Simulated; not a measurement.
# Cl8PdHg2Cs2, r2SCAN: a self-consistent calculation at fixed positions

Program: an electronic-structure code (development build), plane waves with its own PAW datasets. The cell is a known structure type with other elements put in, at an estimated volume. It was generated, and needn't be a real material.

## Input

Lengths are in Å, energies in eV and positions fractional. Keys for the starting density, mixing and convergence are left out.

```yaml
crystal:
  lattice:
    - [5.804036, 3.475468, 0.0]
    - [5.804036, -3.475468, 0.0]
    - [3.349142, 0.0, -9.45768]
  atoms:
    - { symbol: Cl, position: [0.9144, 0.9144, 0.695] }
    - { symbol: Cl, position: [0.0856, 0.0856, 0.305] }
    - { symbol: Pd, position: [0.0, 0.0, 0.0] }
    - { symbol: Cl, position: [0.3484, 0.3484, 0.4979] }
    - { symbol: Cl, position: [0.6516, 0.6516, 0.5021] }
    - { symbol: Cl, position: [0.8968, 0.373, 0.8663] }
    - { symbol: Cl, position: [0.627, 0.1032, 0.1337] }
    - { symbol: Cl, position: [0.1032, 0.627, 0.1337] }
    - { symbol: Cl, position: [0.373, 0.8968, 0.8663] }
    - { symbol: Hg, position: [0.1321, 0.1321, 0.6074] }
    - { symbol: Hg, position: [0.8679, 0.8679, 0.3926] }
    - { symbol: Cs, position: [0.3973, 0.3973, 0.8335] }
    - { symbol: Cs, position: [0.6027, 0.6027, 0.1665] }
kpoints:
  mp_grid: { grid: [3, 3, 2], shift: [0.0, 0.0, 0.5] }
magnetization:
  spin_polarized: false
scf:
  occupations: { method: fermi_dirac }
  lower_state_search: "off"
hamiltonian:
  pseudopotentials: { kind: paw }
  xc: r2scan
basis:
  ecutwfc: 500
```

## Result

- Free energy: -54697.8474 eV per cell, -4207.5267 eV per atom (its zero depends on the PAW datasets)
- Energy extrapolated to zero smearing: -54697.8472 eV per cell
- Valence electrons: 132
- k-points at the start of the run: 6
- Spin: not polarised

Electrons near each atom are the smooth valence density's integral over a sphere (radii in Å: Cl 1.28, Pd 1.40, Hg 1.40, Cs 1.40). The spheres may overlap, only waves up to 11 Å⁻¹ are summed, and the values aren't ionic charges.

| Atom | Electrons |
|---|---|
| Cl 1 | 6.19 |
| Cl 2 | 6.19 |
| Pd 3 | 17.26 |
| Cl 4 | 6.19 |
| Cl 5 | 6.19 |
| Cl 6 | 6.23 |
| Cl 7 | 6.23 |
| Cl 8 | 6.23 |
| Cl 9 | 6.23 |
| Hg 10 | 18.46 |
| Hg 11 | 18.46 |
| Cs 12 | 6.70 |
| Cs 13 | 6.70 |

Long-wave Fourier components of the smooth valence density, as its integral over the cell times exp(-iG·r), in electrons:

| h k l | d, Å | Re | Im |
|---|---|---|---|
| 0 0 1 | 9.458 | -4.45 | 0.00 |
| 0 1 0 | 5.867 | 33.2 | 0.00 |
| 1 0 0 | 5.867 | 33.2 | 0.00 |
| 1 1 1 | 5.618 | 38.3 | 0.00 |
| 1 1 0 | 5.471 | 14.8 | 0.00 |
| 0 1 1 | 5.441 | 14.1 | 0.00 |
| 1 0 1 | 5.441 | 14.1 | 0.00 |
| 0 0 2 | 4.729 | 16.5 | 0.00 |
| 0 1 -1 | 4.628 | -18.9 | 0.00 |
| 1 0 -1 | 4.628 | -18.9 | 0.00 |
| 1 1 2 | 4.372 | -7.81 | 0.00 |
| 1 1 -1 | 4.171 | 0.22 | 0.00 |
| 0 1 2 | 4.053 | -2.21 | 0.00 |
| 1 0 2 | 4.053 | -2.21 | 0.00 |

This state isn't known to be the ground state.
